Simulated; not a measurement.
# Ba2Ti2O6, r2SCAN +U: a self-consistent calculation at fixed positions

Program: an electronic-structure code (development build), plane waves with its own PAW datasets. The cell matches entry 9014756 of the Crystallography Open Database, at 1.022 times its volume per atom.

## Input

Lengths are in Å, energies in eV and positions fractional. Keys for the starting density, mixing and convergence are left out.

```yaml
crystal:
  lattice:
    - [4.03276105, 0.0, 0.0]
    - [0.02082803, 8.06550196, 0.0]
    - [0.01041401, 0.01039387, 4.03273084]
  atoms:
    - { symbol: Ba, position: [0.0, 0.0, 0.0] }
    - { symbol: Ba, position: [0.0, 0.5, 0.0] }
    - { symbol: Ti, position: [0.486, 0.243, 0.486] }
    - { symbol: Ti, position: [0.486, 0.743, 0.486] }
    - { symbol: O, position: [0.5084, 0.2542, 0.0185] }
    - { symbol: O, position: [0.5084, 0.7542, 0.0185] }
    - { symbol: O, position: [0.0185, 0.2542, 0.5084] }
    - { symbol: O, position: [0.0185, 0.7542, 0.5084] }
    - { symbol: O, position: [0.5084, 0.00925, 0.5084] }
    - { symbol: O, position: [0.5084, 0.50925, 0.5084] }
kpoints:
  mp_grid: { grid: [5, 3, 5], shift: [0.5, 0.0, 0.5] }
magnetization:
  spin_polarized: true
scf:
  occupations: { method: fermi_dirac }
hamiltonian:
  pseudopotentials: { kind: paw }
  xc: r2scan
  hubbard:
    projectors: all-electron-ortho-atomic
    sites: [{ species: Ti, l: d, u_eff: 6.31 }]
basis:
  ecutwfc: 500
```

## Result

- Free energy: -20357.1450 eV per cell, -2035.7145 eV per atom (its zero depends on the PAW datasets)
- Energy extrapolated to zero smearing: -20357.1450 eV per cell
- Valence electrons: 80
- k-points at the start of the run: 24
- Spin: collinear, with every site's spin moment under 0.01 μB

Electrons near each atom are the smooth valence density's integral over a sphere (radii in Å: Ba 1.40, Ti 1.40, O 0.95). The spheres may overlap, only waves up to 11 Å⁻¹ are summed, and the values aren't ionic charges.

| Atom | Electrons |
|---|---|
| Ba 1 | 7.43 |
| Ba 2 | 7.43 |
| Ti 3 | 11.60 |
| Ti 4 | 11.60 |
| O 5 | 5.78 |
| O 6 | 5.78 |
| O 7 | 5.78 |
| O 8 | 5.78 |
| O 9 | 5.78 |
| O 10 | 5.78 |

Long-wave Fourier components of the smooth valence density, as its integral over the cell times exp(-iG·r), in electrons:

| h k l | d, Å | Re | Im |
|---|---|---|---|
| 0 2 0 | 4.033 | -16.8 | -1.65 |
| 0 0 1 | 4.033 | -16.8 | -1.65 |
| 1 0 0 | 4.033 | -16.8 | -1.65 |
| 0 2 1 | 2.855 | 10.9 | 4.52 |
| 1 2 0 | 2.855 | 10.9 | 4.52 |
| 1 0 1 | 2.855 | 10.9 | 4.52 |
| 0 2 -1 | 2.848 | 10.8 | 0.00 |
| 1 -2 0 | 2.848 | 10.8 | 0.00 |
| 1 0 -1 | 2.848 | 10.8 | 0.00 |
| 1 2 1 | 2.334 | 14.5 | -7.99 |
| 1 2 -1 | 2.326 | 14.6 | -2.67 |
| 1 -2 -1 | 2.326 | 14.6 | 2.67 |
| 1 -2 1 | 2.326 | 14.6 | -2.67 |
| 0 4 0 | 2.016 | 29.7 | -1.12 |

This state isn't known to be the ground state.
